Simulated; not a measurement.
# Sc4Ga4Cu2, PBE +U: a self-consistent calculation at fixed positions

Program: an electronic-structure code (development build), plane waves with its own PAW datasets. The cell is a known structure type with other elements put in, at an estimated volume. It was generated, and needn't be a real material.

## Input

Lengths are in Å, energies in eV and positions fractional. Keys for the starting density, mixing and convergence are left out.

```yaml
crystal:
  lattice:
    - [7.040253, 0.0, 0.0]
    - [0.0, 7.040253, 0.0]
    - [0.0, 0.0, 3.852334]
  atoms:
    - { symbol: Sc, position: [0.17314, 0.67314, 0.5] }
    - { symbol: Sc, position: [0.32686, 0.17314, 0.5] }
    - { symbol: Sc, position: [0.82686, 0.32686, 0.5] }
    - { symbol: Sc, position: [0.67314, 0.82686, 0.5] }
    - { symbol: Ga, position: [0.37478, 0.87478, 0.0] }
    - { symbol: Ga, position: [0.12522, 0.37478, 0.0] }
    - { symbol: Ga, position: [0.62522, 0.12522, 0.0] }
    - { symbol: Ga, position: [0.87478, 0.62522, 0.0] }
    - { symbol: Cu, position: [0.0, 0.0, 0.0], spin: 1.0 }
    - { symbol: Cu, position: [0.5, 0.5, 0.0], spin: 1.0 }
kpoints:
  mp_grid: { grid: [3, 3, 5], shift: [0.5, 0.5, 0.0] }
magnetization:
  spin_polarized: true
scf:
  occupations: { method: fermi_dirac, width: 0.0226 }
hamiltonian:
  pseudopotentials: { kind: paw }
  xc: pbe
  hubbard:
    sites: [{ species: Cu, l: d, u_eff: 3.09 }]
    projectors: all-electron-ortho-atomic
basis:
  ecutwfc: 420
```

## Result

- Free energy: -36929.1338 eV per cell, -3692.9134 eV per atom (its zero depends on the PAW datasets)
- Energy extrapolated to zero smearing: -36929.1231 eV per cell
- Valence electrons: 134
- k-points at the start of the run: 9
- Spin: collinear, with every site's spin moment under 0.01 μB

Electrons near each atom are the smooth valence density's integral over a sphere (radii in Å: Sc 1.40, Ga 1.40, Cu 1.40). The spheres may overlap, only waves up to 11 Å⁻¹ are summed, and the values aren't ionic charges.

| Atom | Electrons |
|---|---|
| Sc 1 | 9.45 |
| Sc 2 | 9.45 |
| Sc 3 | 9.45 |
| Sc 4 | 9.45 |
| Ga 5 | 12.19 |
| Ga 6 | 12.19 |
| Ga 7 | 12.19 |
| Ga 8 | 12.19 |
| Cu 9 | 18.28 |
| Cu 10 | 18.28 |

Long-wave Fourier components of the smooth valence density, as its integral over the cell times exp(-iG·r), in electrons:

| h k l | d, Å | Re | Im |
|---|---|---|---|
| 1 1 0 | 4.978 | 4.37 | 0.00 |
| 1 -1 0 | 4.978 | 4.37 | 0.00 |
| 0 0 1 | 3.852 | 42.8 | 0.00 |
| 0 2 0 | 3.520 | 14.9 | 0.00 |
| 2 0 0 | 3.520 | 14.9 | 0.00 |
| 1 2 0 | 3.148 | 7.55 | 0.00 |
| 1 -2 0 | 3.148 | -7.55 | 0.00 |
| 2 1 0 | 3.148 | -7.55 | 0.00 |
| 2 -1 0 | 3.148 | 7.55 | 0.00 |
| 1 1 1 | 3.047 | 16.7 | 0.00 |
| 1 1 -1 | 3.047 | 16.7 | 0.00 |
| 1 -1 1 | 3.047 | 16.7 | 0.00 |
| 1 -1 -1 | 3.047 | 16.7 | 0.00 |
| 0 2 1 | 2.599 | 39.5 | 0.00 |

This state isn't known to be the ground state.
